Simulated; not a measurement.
# Rh2Bi2, r2SCAN: a self-consistent calculation at fixed positions

Program: an electronic-structure code (development build), plane waves with its own PAW datasets. The cell is strained, with displaced atoms. It was generated, and needn't be a real material.

## Input

Lengths are in Å, energies in eV and positions fractional. Keys for the starting density, mixing and convergence are left out.

```yaml
crystal:
  lattice:
    - [4.081359, 0.11373, -0.010147]
    - [-1.942187, 3.554906, -0.002332]
    - [-0.014036, -0.011829, 5.916286]
  atoms:
    - { symbol: Rh, position: [0.111776, 0.035958, 0.072508] }
    - { symbol: Rh, position: [0.057211, 0.001189, 0.509943] }
    - { symbol: Bi, position: [0.30774, 0.676699, 0.299904] }
    - { symbol: Bi, position: [0.61978, 0.338014, 0.777596] }
kpoints:
  mp_grid: { grid: [5, 5, 3], shift: [0.5, 0.5, 0.0] }
magnetization:
  spin_polarized: false
scf:
  occupations: { method: fermi_dirac, width: 0.0101 }
  lower_state_search: "off"
hamiltonian:
  pseudopotentials: { kind: paw }
  xc: r2scan
basis:
  ecutwfc: 500
```

## Result

- Free energy: -37651.2474 eV per cell, -9412.8119 eV per atom (its zero depends on the PAW datasets)
- Energy extrapolated to zero smearing: -37651.2470 eV per cell
- Valence electrons: 64
- k-points at the start of the run: 38
- Spin: not polarised

Electrons near each atom are the smooth valence density's integral over a sphere (radii in Å: Rh 1.40, Bi 1.40). The spheres may overlap, only waves up to 11 Å⁻¹ are summed, and the values aren't ionic charges.

| Atom | Electrons |
|---|---|
| Rh 1 | 16.52 |
| Rh 2 | 16.57 |
| Bi 3 | 13.22 |
| Bi 4 | 12.91 |

Long-wave Fourier components of the smooth valence density, as its integral over the cell times exp(-iG·r), in electrons:

| h k l | d, Å | Re | Im |
|---|---|---|---|
| 0 0 1 | 5.916 | -3.18 | -5.25 |
| 1 0 0 | 3.636 | 10.7 | -14.8 |
| 0 1 0 | 3.608 | 15.2 | -2.43 |
| 1 -1 0 | 3.469 | 13.9 | -12.0 |
| 1 0 -1 | 3.106 | 12.8 | 6.94 |
| 1 0 1 | 3.089 | -18.5 | -5.35 |
| 0 1 -1 | 3.085 | -13.6 | -0.74 |
| 0 1 1 | 3.075 | 11.6 | -10.4 |
| 1 -1 -1 | 2.995 | -11.3 | -3.75 |
| 1 -1 1 | 2.989 | 11.0 | -3.89 |
| 0 0 2 | 2.958 | 3.51 | -2.56 |
| 1 0 -2 | 2.302 | 19.5 | 2.88 |
| 0 1 -2 | 2.292 | 20.4 | 8.94 |
| 1 0 2 | 2.288 | 13.8 | -13.8 |

This state isn't known to be the ground state.
